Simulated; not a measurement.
# Mg2V2O6, PBE +U: a self-consistent calculation at fixed positions

Program: an electronic-structure code (development build), plane waves with its own PAW datasets. The cell is a known structure type with other elements put in, at an estimated volume. It was generated, and needn't be a real material.

## Input

Lengths are in Å, energies in eV and positions fractional. Keys for the starting density, mixing and convergence are left out.

```yaml
crystal:
  lattice:
    - [5.07430295, 0.0, 0.0]
    - [-2.53715097, 4.39447735, 0.0]
    - [-2.53715097, 1.46482578, 4.65096331]
  atoms:
    - { symbol: Mg, position: [0.3557, 0.6443, 0.0671] }
    - { symbol: Mg, position: [0.6443, 0.3557, 0.9329] }
    - { symbol: V, position: [0.1451, 0.8549, 0.4353], spin: 2.0 }
    - { symbol: V, position: [0.8549, 0.1451, 0.5647], spin: -2.0 }
    - { symbol: O, position: [0.56226, 0.77511, 0.73905] }
    - { symbol: O, position: [0.22489, 0.0481, 0.73905] }
    - { symbol: O, position: [0.9519, 0.43774, 0.73905] }
    - { symbol: O, position: [0.43774, 0.22489, 0.26095] }
    - { symbol: O, position: [0.77511, 0.9519, 0.26095] }
    - { symbol: O, position: [0.0481, 0.56226, 0.26095] }
kpoints:
  mp_grid: { grid: [4, 4, 4], shift: [0.0, 0.0, 0.0] }
magnetization:
  spin_polarized: true
scf:
  occupations: { method: fermi_dirac }
hamiltonian:
  pseudopotentials: { kind: paw }
  xc: pbe
  hubbard:
    projectors: all-electron-ortho-atomic
    sites: [{ species: V, l: d, u_eff: 6.34 }]
    double_counting: amf
basis:
  ecutwfc: 420
```

## Result

- Free energy: -13089.6989 eV per cell, -1308.9699 eV per atom (its zero depends on the PAW datasets)
- Energy extrapolated to zero smearing: -13089.6989 eV per cell
- Valence electrons: 82
- k-points at the start of the run: 36 (the crystal's symmetry wasn't imposed)
- Spin: collinear
- Total spin moment of the cell: about 0.0 μB

Electrons near each atom are the smooth valence density's integral over a sphere (radii in Å: Mg 1.40, V 1.40, O 0.95). The spheres may overlap, only waves up to 11 Å⁻¹ are summed, and the values aren't ionic charges. The spin moments are the program's own, from other spheres that don't overlap.

| Atom | Electrons | Spin moment, μB |
|---|---|---|
| Mg 1 | 9.55 | 0.00 |
| Mg 2 | 9.55 | 0.00 |
| V 3 | 13.11 | 0.54 |
| V 4 | 13.11 | -0.54 |
| O 5 | 5.75 | -0.03 |
| O 6 | 5.75 | -0.03 |
| O 7 | 5.75 | -0.03 |
| O 8 | 5.75 | 0.03 |
| O 9 | 5.75 | 0.03 |
| O 10 | 5.75 | 0.03 |

Long-wave Fourier components of the smooth valence density, as the integral over the cell of the density times exp(-iG·r), in electrons:

| h k l | d, Å | Re | Im |
|---|---|---|---|
| 0 0 1 | 4.651 | -5.96 | 0.00 |
| 0 1 0 | 4.191 | 4.17 | 0.00 |
| 1 0 0 | 4.191 | 4.17 | 0.00 |
| 1 -1 -1 | 4.191 | 4.17 | 0.00 |
| 0 1 1 | 3.718 | -11.5 | 0.00 |
| 1 0 -1 | 3.718 | -11.5 | 0.00 |
| 1 -1 0 | 3.718 | -11.5 | 0.00 |
| 0 1 -1 | 2.732 | -22.8 | 0.00 |
| 1 0 1 | 2.732 | -22.8 | 0.00 |
| 1 -1 -2 | 2.732 | -22.8 | 0.00 |
| 1 1 0 | 2.537 | 16.2 | 0.00 |
| 1 -2 -1 | 2.537 | 16.2 | 0.00 |
| 2 -1 -1 | 2.537 | 16.2 | 0.00 |
| 0 1 2 | 2.356 | -0.87 | 0.00 |

This state isn't known to be the ground state.
